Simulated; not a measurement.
# Cs2InAgBr6, a composed functional: a self-consistent calculation at fixed positions

Program: an electronic-structure code (development build), plane waves with its own PAW datasets. The cell is a known structure type with other elements put in, at an estimated volume. It was generated, and needn't be a real material.

## Input

Lengths are in Å, energies in eV and positions fractional. Keys for the starting density, mixing and convergence are left out.

```yaml
crystal:
  lattice:
    - [0.0, 5.40509, 5.40509]
    - [5.40509, 0.0, 5.40509]
    - [5.40509, 5.40509, 0.0]
  atoms:
    - { symbol: Cs, position: [0.25, 0.25, 0.25] }
    - { symbol: Cs, position: [0.75, 0.75, 0.75] }
    - { symbol: In, position: [0.0, 0.0, 0.0] }
    - { symbol: Ag, position: [0.5, 0.5, 0.5] }
    - { symbol: Br, position: [0.76021, 0.23979, 0.23979] }
    - { symbol: Br, position: [0.23979, 0.76021, 0.23979] }
    - { symbol: Br, position: [0.23979, 0.76021, 0.76021] }
    - { symbol: Br, position: [0.76021, 0.23979, 0.76021] }
    - { symbol: Br, position: [0.23979, 0.23979, 0.76021] }
    - { symbol: Br, position: [0.76021, 0.76021, 0.23979] }
kpoints:
  mp_grid: { grid: [3, 3, 3], shift: [0.0, 0.0, 0.0] }
magnetization:
  spin_polarized: false
scf:
  occupations: { method: fermi_dirac, width: 0.0877 }
  lower_state_search: "off"
hamiltonian:
  pseudopotentials: { kind: paw }
  xc: { exchange: { slater: 0.61, rpbe: 0.39 }, correlation: lyp }
basis:
  ecutwfc: 420
```

## Result

- Free energy: -40267.1612 eV per cell, -4026.7161 eV per atom (its zero depends on the PAW datasets)
- Energy extrapolated to zero smearing: -40267.1541 eV per cell
- Valence electrons: 92
- k-points at the start of the run: 4
- Spin: not polarised

Electrons near each atom are the smooth valence density's integral over a sphere (radii in Å: Cs 1.40, In 1.40, Ag 1.40, Br 1.40). The spheres may overlap, only waves up to 11 Å⁻¹ are summed, and the values aren't ionic charges.

| Atom | Electrons |
|---|---|
| Cs 1 | 6.66 |
| Cs 2 | 6.66 |
| In 3 | 11.55 |
| Ag 4 | 17.89 |
| Br 5 | 6.11 |
| Br 6 | 6.11 |
| Br 7 | 6.11 |
| Br 8 | 6.11 |
| Br 9 | 6.11 |
| Br 10 | 6.11 |

Long-wave Fourier components of the smooth valence density, as its integral over the cell times exp(-iG·r), in electrons:

| h k l | d, Å | Re | Im |
|---|---|---|---|
| 0 0 1 | 6.241 | -3.77 | 0.00 |
| 0 1 0 | 6.241 | -3.77 | 0.00 |
| 1 0 0 | 6.241 | -3.77 | 0.00 |
| 1 1 1 | 6.241 | -3.77 | 0.00 |
| 0 1 1 | 5.405 | 25.5 | 0.00 |
| 1 0 1 | 5.405 | 25.5 | 0.00 |
| 1 1 0 | 5.405 | 25.5 | 0.00 |
| 0 1 -1 | 3.822 | 24.1 | 0.00 |
| 1 0 -1 | 3.822 | 24.1 | 0.00 |
| 1 1 2 | 3.822 | 24.1 | 0.00 |
| 1 -1 0 | 3.822 | 24.1 | 0.00 |
| 1 2 1 | 3.822 | 24.1 | 0.00 |
| 2 1 1 | 3.822 | 24.1 | 0.00 |
| 0 1 2 | 3.259 | -5.77 | 0.00 |

This state isn't known to be the ground state.
